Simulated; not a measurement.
# Co2Ru4O6, a composed functional: a self-consistent calculation at fixed positions

Program: an electronic-structure code (development build), plane waves with its own PAW datasets. The cell is a known structure type with other elements put in, at an estimated volume. It was generated, and needn't be a real material.

## Input

Lengths are in Å, energies in eV and positions fractional. Keys for the starting density, mixing and convergence are left out.

```yaml
crystal:
  lattice:
    - [9.484553, 0.0, 0.0]
    - [0.0, 4.012273, 0.0]
    - [0.0, 0.0, 3.223851]
  atoms:
    - { symbol: Co, position: [0.25, 0.25, 0.3432] }
    - { symbol: Co, position: [0.75, 0.75, 0.6568] }
    - { symbol: Ru, position: [0.0843, 0.75, 0.8067] }
    - { symbol: Ru, position: [0.4157, 0.75, 0.8067] }
    - { symbol: Ru, position: [0.5843, 0.25, 0.1933] }
    - { symbol: Ru, position: [0.9157, 0.25, 0.1933] }
    - { symbol: O, position: [0.25, 0.75, 0.437] }
    - { symbol: O, position: [0.75, 0.25, 0.563] }
    - { symbol: O, position: [0.09, 0.25, 0.866] }
    - { symbol: O, position: [0.41, 0.25, 0.866] }
    - { symbol: O, position: [0.59, 0.75, 0.134] }
    - { symbol: O, position: [0.91, 0.75, 0.134] }
kpoints:
  mp_grid: { grid: [2, 5, 6], shift: [0.0, 0.5, 0.0] }
magnetization:
  spin_polarized: false
scf:
  occupations: { method: methfessel_paxton, width: 0.0109 }
  lower_state_search: "off"
hamiltonian:
  pseudopotentials: { kind: paw }
  xc: { exchange: r2scan, correlation: pbesol }
basis:
  ecutwfc: 500
```

## Result

- Free energy: -37269.6032 eV per cell, -3105.8003 eV per atom (its zero depends on the PAW datasets)
- Energy extrapolated to zero smearing: -37269.6032 eV per cell
- Valence electrons: 134
- k-points at the start of the run: 24
- Spin: not polarised

Electrons near each atom are the smooth valence density's integral over a sphere (radii in Å: Co 1.39, Ru 1.40, O 0.95). The spheres may overlap, only waves up to 11 Å⁻¹ are summed, and the values aren't ionic charges.

| Atom | Electrons |
|---|---|
| Co 1 | 16.60 |
| Co 2 | 16.60 |
| Ru 3 | 15.58 |
| Ru 4 | 15.58 |
| Ru 5 | 15.58 |
| Ru 6 | 15.58 |
| O 7 | 5.82 |
| O 8 | 5.82 |
| O 9 | 5.82 |
| O 10 | 5.82 |
| O 11 | 5.82 |
| O 12 | 5.82 |

Long-wave Fourier components of the smooth valence density, as its integral over the cell times exp(-iG·r), in electrons:

| h k l | d, Å | Re | Im |
|---|---|---|---|
| 2 0 0 | 4.742 | -6.06 | 0.00 |
| 1 1 0 | 3.695 | -5.31 | 0.00 |
| 1 -1 0 | 3.695 | 5.31 | 0.00 |
| 0 0 1 | 3.224 | 3.63 | 0.00 |
| 1 0 1 | 3.052 | 1.02 | 0.00 |
| 1 0 -1 | 3.052 | -1.02 | 0.00 |
| 2 0 1 | 2.666 | 30.8 | 0.00 |
| 2 0 -1 | 2.666 | 30.8 | 0.00 |
| 0 1 1 | 2.513 | -34.7 | 0.00 |
| 0 1 -1 | 2.513 | 34.7 | 0.00 |
| 3 1 0 | 2.483 | 31.6 | 0.00 |
| 3 -1 0 | 2.483 | -31.6 | 0.00 |
| 1 1 1 | 2.429 | 5.43 | 0.00 |
| 1 1 -1 | 2.429 | 5.43 | 0.00 |

This state isn't known to be the ground state.
